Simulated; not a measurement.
# K2NaAlF6, PBE: a self-consistent calculation at fixed positions

Program: an electronic-structure code (development build), plane waves with its own PAW datasets. The cell matches entry 9009341 of the Crystallography Open Database, at 1.039 times its volume per atom.

## Input

Lengths are in Å, energies in eV and positions fractional. Keys for the starting density, mixing and convergence are left out.

```yaml
crystal:
  lattice:
    - [0.0, 4.110355, 4.110355]
    - [4.110355, 0.0, 4.110355]
    - [4.110355, 4.110355, 0.0]
  atoms:
    - { symbol: K, position: [0.25, 0.25, 0.25] }
    - { symbol: K, position: [0.75, 0.75, 0.75] }
    - { symbol: Na, position: [0.5, 0.5, 0.5] }
    - { symbol: Al, position: [0.0, 0.0, 0.0] }
    - { symbol: F, position: [0.7775, 0.2225, 0.2225] }
    - { symbol: F, position: [0.2225, 0.7775, 0.2225] }
    - { symbol: F, position: [0.2225, 0.7775, 0.7775] }
    - { symbol: F, position: [0.7775, 0.2225, 0.7775] }
    - { symbol: F, position: [0.2225, 0.2225, 0.7775] }
    - { symbol: F, position: [0.7775, 0.7775, 0.2225] }
kpoints:
  mp_grid: { grid: [4, 4, 4], shift: [0.0, 0.0, 0.0] }
magnetization:
  spin_polarized: false
scf:
  occupations: { method: fermi_dirac }
  lower_state_search: "off"
hamiltonian:
  pseudopotentials: { kind: paw }
  xc: pbe
basis:
  ecutwfc: 420
```

## Result

- Free energy: -9964.8304 eV per cell, -996.4830 eV per atom (its zero depends on the PAW datasets)
- Energy extrapolated to zero smearing: -9964.8304 eV per cell
- Valence electrons: 72
- k-points at the start of the run: 8
- Spin: not polarised

Electrons near each atom are the smooth valence density's integral over a sphere (radii in Å: K 1.40, Na 1.40, Al 1.40, F 0.96). The spheres may overlap, only waves up to 11 Å⁻¹ are summed, and the values aren't ionic charges.

| Atom | Electrons |
|---|---|
| K 1 | 7.82 |
| K 2 | 7.82 |
| Na 3 | 8.44 |
| Al 4 | 4.42 |
| F 5 | 6.76 |
| F 6 | 6.76 |
| F 7 | 6.76 |
| F 8 | 6.76 |
| F 9 | 6.76 |
| F 10 | 6.76 |

Long-wave Fourier components of the smooth valence density, as its integral over the cell times exp(-iG·r), in electrons:

| h k l | d, Å | Re | Im |
|---|---|---|---|
| 0 0 1 | 4.746 | 0.31 | 0.00 |
| 0 1 0 | 4.746 | 0.31 | 0.00 |
| 1 0 0 | 4.746 | 0.31 | 0.00 |
| 1 1 1 | 4.746 | 0.31 | 0.00 |
| 0 1 1 | 4.110 | 9.01 | 0.00 |
| 1 0 1 | 4.110 | 9.01 | 0.00 |
| 1 1 0 | 4.110 | 9.01 | 0.00 |
| 0 1 -1 | 2.906 | 7.13 | 0.00 |
| 1 0 -1 | 2.906 | 7.13 | 0.00 |
| 1 1 2 | 2.906 | 7.13 | 0.00 |
| 1 2 1 | 2.906 | 7.13 | 0.00 |
| 1 -1 0 | 2.906 | 7.13 | 0.00 |
| 2 1 1 | 2.906 | 7.13 | 0.00 |
| 1 1 -1 | 2.479 | -7.49 | 0.00 |

This state isn't known to be the ground state.
